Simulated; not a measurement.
# Ba2Br8La2, r2SCAN: a self-consistent calculation at fixed positions

Program: an electronic-structure code (development build), plane waves with its own PAW datasets. The cell is a known structure type with other elements put in, then strained and with its atoms displaced. It was generated, and needn't be a real material.

## Input

Lengths are in Å, energies in eV and positions fractional. Keys for the starting density, mixing and convergence are left out.

```yaml
crystal:
  lattice:
    - [-1.598185, 0.180288, 8.116656]
    - [6.712116, 0.133732, 0.108818]
    - [2.692606, 7.2948, 4.296979]
  atoms:
    - { symbol: Ba, position: [0.398058, 0.597824, 0.238436] }
    - { symbol: Ba, position: [0.638042, 0.429191, 0.725428] }
    - { symbol: Br, position: [0.343547, 0.636522, 0.884884] }
    - { symbol: Br, position: [0.794736, 0.026798, 0.838696] }
    - { symbol: Br, position: [0.645211, 0.366008, 0.119648] }
    - { symbol: Br, position: [0.234909, 0.039935, 0.130881] }
    - { symbol: Br, position: [0.913851, 0.340473, 0.338901] }
    - { symbol: Br, position: [0.722248, 0.7939, 0.338912] }
    - { symbol: Br, position: [0.047629, 0.630606, 0.644956] }
    - { symbol: Br, position: [0.275462, 0.192207, 0.682626] }
    - { symbol: La, position: [0.978627, 0.721597, 0.996989] }
    - { symbol: La, position: [0.982279, 0.233255, 0.00147] }
kpoints:
  mp_grid: { grid: [3, 3, 3], shift: [0.5, 0.0, 0.0] }
magnetization:
  spin_polarized: false
scf:
  occupations: { method: fermi_dirac }
  lower_state_search: "off"
hamiltonian:
  pseudopotentials: { kind: paw }
  xc: r2scan
basis:
  ecutwfc: 500
```

## Result

- Free energy: -46827.3643 eV per cell, -3902.2804 eV per atom (its zero depends on the PAW datasets)
- Energy extrapolated to zero smearing: -46827.3547 eV per cell
- Valence electrons: 98
- k-points at the start of the run: 14
- Spin: not polarised

Electrons near each atom are the smooth valence density's integral over a sphere (radii in Å: Ba 1.40, Br 1.40, La 1.40). The spheres may overlap, only waves up to 11 Å⁻¹ are summed, and the values aren't ionic charges.

| Atom | Electrons |
|---|---|
| Ba 1 | 7.33 |
| Ba 2 | 7.34 |
| Br 3 | 6.20 |
| Br 4 | 6.18 |
| Br 5 | 6.29 |
| Br 6 | 6.14 |
| Br 7 | 6.15 |
| Br 8 | 6.18 |
| Br 9 | 6.16 |
| Br 10 | 6.18 |
| La 11 | 8.33 |
| La 12 | 8.32 |

Long-wave Fourier components of the smooth valence density, as its integral over the cell times exp(-iG·r), in electrons:

| h k l | d, Å | Re | Im |
|---|---|---|---|
| 1 0 1 | 7.225 | 9.96 | 1.11 |
| 0 0 1 | 7.127 | 20.7 | 0.64 |
| 1 0 0 | 6.913 | 10.4 | 4.22 |
| 0 1 1 | 6.102 | 6.66 | -1.10 |
| 0 1 0 | 5.884 | -12.4 | -1.87 |
| 1 -1 0 | 5.643 | 3.51 | -0.65 |
| 1 1 1 | 4.729 | 0.74 | -0.73 |
| 1 -1 -1 | 4.435 | -4.82 | 1.79 |
| 1 -1 1 | 4.412 | 5.30 | 0.11 |
| 1 0 2 | 4.197 | 5.91 | 1.25 |
| 2 0 1 | 4.067 | 10.2 | 2.71 |
| 1 1 2 | 4.062 | -7.89 | 2.87 |
| 1 0 -1 | 4.014 | 3.99 | -3.08 |
| 0 1 2 | 3.947 | -2.07 | 3.70 |

This state isn't known to be the ground state.
